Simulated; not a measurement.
# K2Se2Cu2, B3LYP: a self-consistent calculation at fixed positions

Program: an electronic-structure code (development build), plane waves with its own PAW datasets. The cell is a known structure type with other elements put in, at an estimated volume. It was generated, and needn't be a real material.

## Input

Lengths are in Å, energies in eV and positions fractional. Keys for the starting density, mixing and convergence are left out.

```yaml
crystal:
  lattice:
    - [3.18348337, 3.97405953, 0.0]
    - [3.18348337, -3.97405953, 0.0]
    - [0.0, 0.0, -6.54124288]
  atoms:
    - { symbol: K, position: [0.3655, 0.6345, 0.75] }
    - { symbol: K, position: [0.6345, 0.3655, 0.25] }
    - { symbol: Se, position: [0.7847, 0.2153, 0.75] }
    - { symbol: Se, position: [0.2153, 0.7847, 0.25] }
    - { symbol: Cu, position: [0.0, 0.0, 0.0] }
    - { symbol: Cu, position: [0.0, 0.0, 0.5] }
kpoints:
  mp_grid: { grid: [1, 1, 1], shift: [0, 0, 0] }
magnetization:
  spin_polarized: false
scf:
  occupations: { method: cold, width: 0.0568 }
hamiltonian:
  pseudopotentials: { kind: paw }
  xc: b3lyp
basis:
  ecutwfc: 420
```

## Result

The hybrid ran on the mesh above. Its free energy and density were then corrected to a 4×4×3 mesh, by adding the change that a BLYP run showed between the two meshes.

- Free energy: -27315.6523 eV per cell, -4552.6087 eV per atom (its zero depends on the PAW datasets)
- Valence electrons: 88
- k-points at the start of the run: 1
- Spin: not polarised

Electrons near each atom are the smooth valence density's integral over a sphere (radii in Å: K 1.40, Se 1.40, Cu 1.40). The spheres may overlap, only waves up to 11 Å⁻¹ are summed, and the values aren't ionic charges.

| Atom | Electrons |
|---|---|
| K 1 | 7.85 |
| K 2 | 7.85 |
| Se 3 | 15.08 |
| Se 4 | 15.08 |
| Cu 5 | 18.41 |
| Cu 6 | 18.41 |

Long-wave Fourier components of the smooth valence density, as the integral over the cell of the density times exp(-iG·r), in electrons:

| h k l | d, Å | Re | Im |
|---|---|---|---|
| 0 1 0 | 4.969 | 31.0 | 0.00 |
| 1 0 0 | 4.969 | 31.0 | 0.00 |
| 1 -1 0 | 3.974 | 7.57 | 0.00 |
| 0 1 1 | 3.957 | 15.6 | 0.00 |
| 0 1 -1 | 3.957 | -15.6 | 0.00 |
| 1 0 1 | 3.957 | -15.6 | 0.00 |
| 1 0 -1 | 3.957 | 15.6 | 0.00 |
| 1 -1 1 | 3.396 | -21.1 | 0.00 |
| 1 -1 -1 | 3.396 | 21.1 | 0.00 |
| 0 0 2 | 3.271 | -3.78 | 0.00 |
| 1 1 0 | 3.183 | 63.0 | 0.00 |
| 0 1 2 | 2.732 | 29.8 | 0.00 |
| 0 1 -2 | 2.732 | 29.8 | 0.00 |
| 1 0 2 | 2.732 | 29.8 | 0.00 |

This state isn't known to be the ground state.
